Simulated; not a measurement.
# Ge2Y2Tb, LDA: a self-consistent calculation at fixed positions

Program: an electronic-structure code (development build), plane waves with its own PAW datasets. The cell is a known structure type with other elements put in, then strained and with its atoms displaced. It was generated, and needn't be a real material.

## Input

Lengths are in Å, energies in eV and positions fractional. Keys for the starting density, mixing and convergence are left out.

```yaml
crystal:
  lattice:
    - [0.016664, 4.609573, -0.05457]
    - [4.595728, 0.016664, 0.107941]
    - [2.171466, 2.381232, -5.974865]
  atoms:
    - { symbol: Ge, position: [0.405721, 0.336066, 0.302924] }
    - { symbol: Ge, position: [0.643008, 0.657029, 0.76481] }
    - { symbol: "Y", position: [0.791136, 0.281075, 0.495738] }
    - { symbol: "Y", position: [0.281922, 0.737762, 0.462063] }
    - { symbol: Tb, position: [0.961774, 0.88742, 0.0806] }
kpoints:
  mp_grid: { grid: [4, 4, 3], shift: [0.0, 0.5, 0.5] }
magnetization:
  spin_polarized: false
scf:
  occupations: { method: fermi_dirac }
  lower_state_search: "off"
hamiltonian:
  pseudopotentials: { kind: paw }
  xc: lda
basis:
  ecutwfc: 420
```

## Result

- Free energy: -25651.7740 eV per cell, -5130.3548 eV per atom (its zero depends on the PAW datasets)
- Energy extrapolated to zero smearing: -25651.3151 eV per cell
- Valence electrons: 69
- k-points at the start of the run: 24
- Spin: not polarised

Electrons near each atom are the smooth valence density's integral over a sphere (radii in Å: Ge 1.40, Y 1.40, Tb 1.40). The spheres may overlap, only waves up to 11 Å⁻¹ are summed, and the values aren't ionic charges.

| Atom | Electrons |
|---|---|
| Ge 1 | 13.48 |
| Ge 2 | 12.93 |
| Y 3 | 9.28 |
| Y 4 | 9.32 |
| Tb 5 | 16.81 |

Long-wave Fourier components of the smooth valence density, as its integral over the cell times exp(-iG·r), in electrons:

| h k l | d, Å | Re | Im |
|---|---|---|---|
| 0 0 1 | 5.995 | -6.18 | -9.64 |
| 0 1 0 | 4.356 | -3.35 | 9.33 |
| 1 0 1 | 4.336 | -0.62 | 1.25 |
| 1 0 0 | 4.268 | -2.34 | 5.93 |
| 0 1 1 | 4.224 | 0.09 | 6.52 |
| 1 1 1 | 3.266 | 19.3 | 0.19 |
| 1 -1 0 | 3.240 | 19.1 | -7.05 |
| 0 1 -1 | 3.086 | 21.9 | 15.2 |
| 1 0 2 | 3.055 | 25.5 | -17.6 |
| 0 0 2 | 2.998 | -1.15 | 0.83 |
| 1 0 -1 | 2.985 | 24.0 | 8.42 |
| 0 1 2 | 2.948 | 20.3 | -9.67 |
| 1 -1 1 | 2.911 | 9.85 | -7.19 |
| 1 1 0 | 2.888 | 12.6 | 6.95 |

This state isn't known to be the ground state.
